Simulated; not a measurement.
# Co2Ta2, PBEsol with spin-orbit coupling: a self-consistent calculation at fixed positions

Program: an electronic-structure code (development build), plane waves with its own PAW datasets. The cell is a known structure type with other elements put in, at an estimated volume. It was generated, and needn't be a real material.

## Input

Lengths are in Å, energies in eV and positions fractional. Keys for the starting density, mixing and convergence are left out.

```yaml
crystal:
  lattice:
    - [1.49986643, 2.59784173, 0.0]
    - [-2.99973287, 5.19568347, 0.0]
    - [0.0, 0.0, 2.94357717]
  atoms:
    - { symbol: Co, position: [0.0, 0.0, 0.0], spin: 3, spin_axis: [0.0, 0.0, 1.0] }
    - { symbol: Co, position: [0.0, 0.5, 0.0], spin: 3, spin_axis: [0.0, 0.0, 1.0] }
    - { symbol: Ta, position: [0.3333, 0.1667, 0.5] }
    - { symbol: Ta, position: [0.3333, 0.6667, 0.5] }
kpoints:
  mp_grid: { grid: [7, 4, 6], shift: [0.0, 0.5, 0.5] }
magnetization:
  noncollinear: true
  spin_orbit: true
scf:
  occupations: { method: fermi_dirac }
hamiltonian:
  pseudopotentials: { kind: paw_fr }
  xc: pbesol
basis:
  ecutwfc: 420
```

## Result

- Free energy: -29839.4155 eV per cell, -7459.8539 eV per atom (its zero depends on the PAW datasets)
- Energy extrapolated to zero smearing: -29839.3725 eV per cell
- Valence electrons: 60
- k-points at the start of the run: 84
- Spin: spinor wavefunctions, with every site's spin moment under 0.01 μB

Electrons near each atom are the smooth valence density's integral over a sphere (radii in Å: Co 1.39, Ta 1.40). The spheres may overlap, only waves up to 11 Å⁻¹ are summed, and the values aren't ionic charges.

| Atom | Electrons |
|---|---|
| Co 1 | 18.37 |
| Co 2 | 18.37 |
| Ta 3 | 12.32 |
| Ta 4 | 12.32 |

Long-wave Fourier components of the smooth valence density, as its integral over the cell times exp(-iG·r), in electrons:

| h k l | d, Å | Re | Im |
|---|---|---|---|
| 0 0 1 | 2.944 | 12.2 | 0.00 |
| 0 2 0 | 2.598 | 17.9 | -9.57 |
| 1 0 0 | 2.598 | 17.9 | -9.57 |
| 1 2 0 | 2.598 | 17.9 | 9.57 |
| 0 2 1 | 1.948 | 21.9 | 5.68 |
| 0 2 -1 | 1.948 | 21.9 | 5.68 |
| 1 0 1 | 1.948 | 21.9 | 5.68 |
| 1 0 -1 | 1.948 | 21.9 | 5.68 |
| 1 2 1 | 1.948 | 21.9 | -5.68 |
| 1 2 -1 | 1.948 | 21.9 | -5.68 |
| 1 4 0 | 1.500 | 17.2 | 0.00 |
| 1 -2 0 | 1.500 | 17.2 | 0.00 |
| 2 2 0 | 1.500 | 17.2 | 0.00 |
| 0 0 2 | 1.472 | 16.6 | 0.00 |

This state isn't known to be the ground state.
